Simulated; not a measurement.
# Zn2BrSb2, r2SCAN: a self-consistent calculation at fixed positions

Program: an electronic-structure code (development build), plane waves with its own PAW datasets. The cell is a known structure type with other elements put in, at an estimated volume. It was generated, and needn't be a real material.

## Input

Lengths are in Å, energies in eV and positions fractional. Keys for the starting density, mixing and convergence are left out.

```yaml
crystal:
  lattice:
    - [2.234022, 3.869435, 0.0]
    - [-2.234022, 3.869435, 0.0]
    - [0.0, 0.0, 7.661205]
  atoms:
    - { symbol: Zn, position: [0.3333, 0.3334, 0.6311] }
    - { symbol: Zn, position: [0.6667, 0.6666, 0.3689] }
    - { symbol: Br, position: [0.0, 0.0, 0.0] }
    - { symbol: Sb, position: [0.3333, 0.3334, 0.2688] }
    - { symbol: Sb, position: [0.6667, 0.6666, 0.7312] }
kpoints:
  mp_grid: { grid: [5, 5, 3], shift: [0.0, 0.0, 0.5] }
magnetization:
  spin_polarized: false
scf:
  occupations: { method: fermi_dirac, width: 0.0212 }
  lower_state_search: "off"
hamiltonian:
  pseudopotentials: { kind: paw }
  xc: r2scan
basis:
  ecutwfc: 500
```

## Result

- Free energy: -22441.8786 eV per cell, -4488.3757 eV per atom (its zero depends on the PAW datasets)
- Energy extrapolated to zero smearing: -22441.8765 eV per cell
- Valence electrons: 61
- k-points at the start of the run: 24
- Spin: not polarised

Electrons near each atom are the smooth valence density's integral over a sphere (radii in Å: Zn 1.40, Br 1.40, Sb 1.40). The spheres may overlap, only waves up to 11 Å⁻¹ are summed, and the values aren't ionic charges.

| Atom | Electrons |
|---|---|
| Zn 1 | 11.23 |
| Zn 2 | 11.23 |
| Br 3 | 6.01 |
| Sb 4 | 13.03 |
| Sb 5 | 13.03 |

Long-wave Fourier components of the smooth valence density, as its integral over the cell times exp(-iG·r), in electrons:

| h k l | d, Å | Re | Im |
|---|---|---|---|
| 0 0 1 | 7.661 | -12.3 | 0.00 |
| 0 1 0 | 3.869 | -15.9 | 0.00 |
| 1 1 0 | 3.869 | -15.9 | 0.00 |
| 1 0 0 | 3.869 | -15.9 | 0.00 |
| 0 0 2 | 3.831 | -17.9 | 0.00 |
| 0 1 1 | 3.454 | 5.52 | 0.00 |
| 0 1 -1 | 3.454 | 16.3 | 0.00 |
| 1 1 1 | 3.454 | 16.3 | 0.00 |
| 1 1 -1 | 3.454 | 5.51 | 0.00 |
| 1 0 1 | 3.454 | 5.51 | 0.00 |
| 1 0 -1 | 3.454 | 16.3 | 0.00 |
| 0 1 2 | 2.722 | 0.47 | 0.00 |
| 0 1 -2 | 2.722 | 21.2 | 0.00 |
| 1 0 2 | 2.722 | 0.46 | 0.00 |

This state isn't known to be the ground state.
